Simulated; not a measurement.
# S4InCr, a composed functional: a self-consistent calculation at fixed positions

Program: an electronic-structure code (development build), plane waves with its own PAW datasets. The cell is a known structure type with other elements put in, at an estimated volume. It was generated, and needn't be a real material.

## Input

Lengths are in Å, energies in eV and positions fractional. Keys for the starting density, mixing and convergence are left out.

```yaml
crystal:
  lattice:
    - [0.0, 5.55849077, 0.0]
    - [5.55849077, 0.0, 0.0]
    - [2.77924539, 2.77924539, -4.47704094]
  atoms:
    - { symbol: S, position: [0.3691, 0.4359, 0.7396] }
    - { symbol: S, position: [0.5641, 0.1087, 0.2604] }
    - { symbol: S, position: [0.8913, 0.8245, 0.7396] }
    - { symbol: S, position: [0.1755, 0.6309, 0.2604] }
    - { symbol: In, position: [0.0, 0.0, 0.0] }
    - { symbol: Cr, position: [0.25, 0.75, 0.5], spin: 3.0 }
kpoints:
  mp_grid: { grid: [2, 2, 2], shift: [0, 0, 0] }
magnetization:
  spin_polarized: true
scf:
  occupations: { method: gaussian, width: 0.0698 }
hamiltonian:
  pseudopotentials: { kind: paw }
  xc: { preset: r2scan0, exx: 0.312 }
basis:
  ecutwfc: 500
```

## Result

The hybrid ran on the mesh above. Its free energy and density were then corrected to a 4×4×4 mesh, by adding the change that an r2SCAN run showed between the two meshes.

- Free energy: -12615.4165 eV per cell, -2102.5694 eV per atom (its zero depends on the PAW datasets)
- Valence electrons: 51
- k-points at the start of the run: 4
- Spin: collinear
- Total spin moment of the cell: about 1.0 μB

Electrons near each atom are the smooth valence density's integral over a sphere (radii in Å: S 1.32, In 1.40, Cr 1.40). The spheres may overlap, only waves up to 11 Å⁻¹ are summed, and the values aren't ionic charges. The spin moments are the program's own, from other spheres that don't overlap.

| Atom | Electrons | Spin moment, μB |
|---|---|---|
| S 1 | 5.51 | -0.07 |
| S 2 | 5.51 | -0.07 |
| S 3 | 5.51 | -0.07 |
| S 4 | 5.51 | -0.07 |
| In 5 | 11.53 | 0.03 |
| Cr 6 | 14.74 | 1.18 |

Long-wave Fourier components of the smooth valence density, as its integral over the cell times exp(-iG·r), in electrons:

| h k l | d, Å | Re | Im |
|---|---|---|---|
| 0 1 0 | 4.723 | 8.32 | 14.2 |
| 0 1 1 | 4.723 | 8.32 | -14.2 |
| 1 0 0 | 4.723 | 8.32 | -14.2 |
| 1 0 1 | 4.723 | 8.32 | 14.2 |
| 0 0 1 | 4.477 | -2.73 | 0.00 |
| 1 -1 0 | 3.930 | -2.05 | 0.00 |
| 1 1 1 | 3.930 | -2.05 | 0.00 |
| 1 1 0 | 2.954 | 16.6 | 9.57 |
| 1 -1 1 | 2.954 | 16.6 | 9.57 |
| 1 -1 -1 | 2.954 | 16.6 | -9.57 |
| 1 1 2 | 2.954 | 16.6 | -9.57 |
| 0 2 1 | 2.779 | 7.94 | 0.00 |
| 2 0 1 | 2.779 | 7.94 | 0.00 |
| 0 1 -1 | 2.630 | 7.51 | -7.35 |

This state isn't known to be the ground state. A hybrid can settle in a wrong state on a partly filled d or f shell, so these values are doubtful.
